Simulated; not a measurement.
# TlBiS2, r2SCAN: a self-consistent calculation at fixed positions

Program: an electronic-structure code (development build), plane waves with its own PAW datasets. The cell is strained, with displaced atoms. It was generated, and needn't be a real material.

## Input

Lengths are in Å, energies in eV and positions fractional. Keys for the starting density, mixing and convergence are left out.

```yaml
crystal:
  lattice:
    - [2.116906, 3.5073, 0.072429]
    - [-2.037372, 3.461381, -0.026574]
    - [0.149361, -2.275863, 7.349576]
  atoms:
    - { symbol: Tl, position: [0.514938, 0.522553, 0.497432] }
    - { symbol: Bi, position: [0.996642, 0.022572, 0.005817] }
    - { symbol: S, position: [0.289649, 0.200519, 0.78665] }
    - { symbol: S, position: [0.796945, 0.725501, 0.232584] }
kpoints:
  mp_grid: { grid: [5, 5, 3], shift: [0.5, 0.5, 0.0] }
magnetization:
  spin_polarized: false
scf:
  occupations: { method: methfessel_paxton, width: 0.0113 }
  lower_state_search: "off"
hamiltonian:
  pseudopotentials: { kind: paw }
  xc: r2scan
basis:
  ecutwfc: 500
```

## Result

- Free energy: -25682.9931 eV per cell, -6420.7483 eV per atom (its zero depends on the PAW datasets)
- Energy extrapolated to zero smearing: -25682.9931 eV per cell
- Valence electrons: 40
- k-points at the start of the run: 38
- Spin: not polarised

Electrons near each atom are the smooth valence density's integral over a sphere (radii in Å: Tl 1.40, Bi 1.40, S 1.32). The spheres may overlap, only waves up to 11 Å⁻¹ are summed, and the values aren't ionic charges.

| Atom | Electrons |
|---|---|
| Tl 1 | 11.20 |
| Bi 2 | 12.61 |
| S 3 | 5.26 |
| S 4 | 5.27 |

Long-wave Fourier components of the smooth valence density, as the integral over the cell of the density times exp(-iG·r), in electrons:

| h k l | d, Å | Re | Im |
|---|---|---|---|
| 0 0 1 | 7.358 | 3.42 | -0.77 |
| 0 0 2 | 3.679 | 11.1 | 0.38 |
| 1 0 0 | 3.580 | 1.21 | 0.90 |
| 0 1 0 | 3.469 | 1.47 | 0.00 |
| 1 1 -1 | 3.434 | -0.55 | 1.18 |
| 0 1 -1 | 3.397 | 10.6 | -3.91 |
| 1 0 -1 | 3.376 | 10.4 | 0.95 |
| 1 1 0 | 3.334 | 9.88 | -2.58 |
| 1 0 1 | 3.083 | 20.4 | -2.52 |
| 1 1 -2 | 2.930 | 18.7 | -1.74 |
| 0 1 1 | 2.929 | 19.2 | -1.28 |
| 0 1 -2 | 2.805 | -0.86 | -0.08 |
| 1 1 1 | 2.751 | 0.56 | 0.29 |
| 1 0 -2 | 2.728 | -0.71 | 1.70 |

This state isn't known to be the ground state.
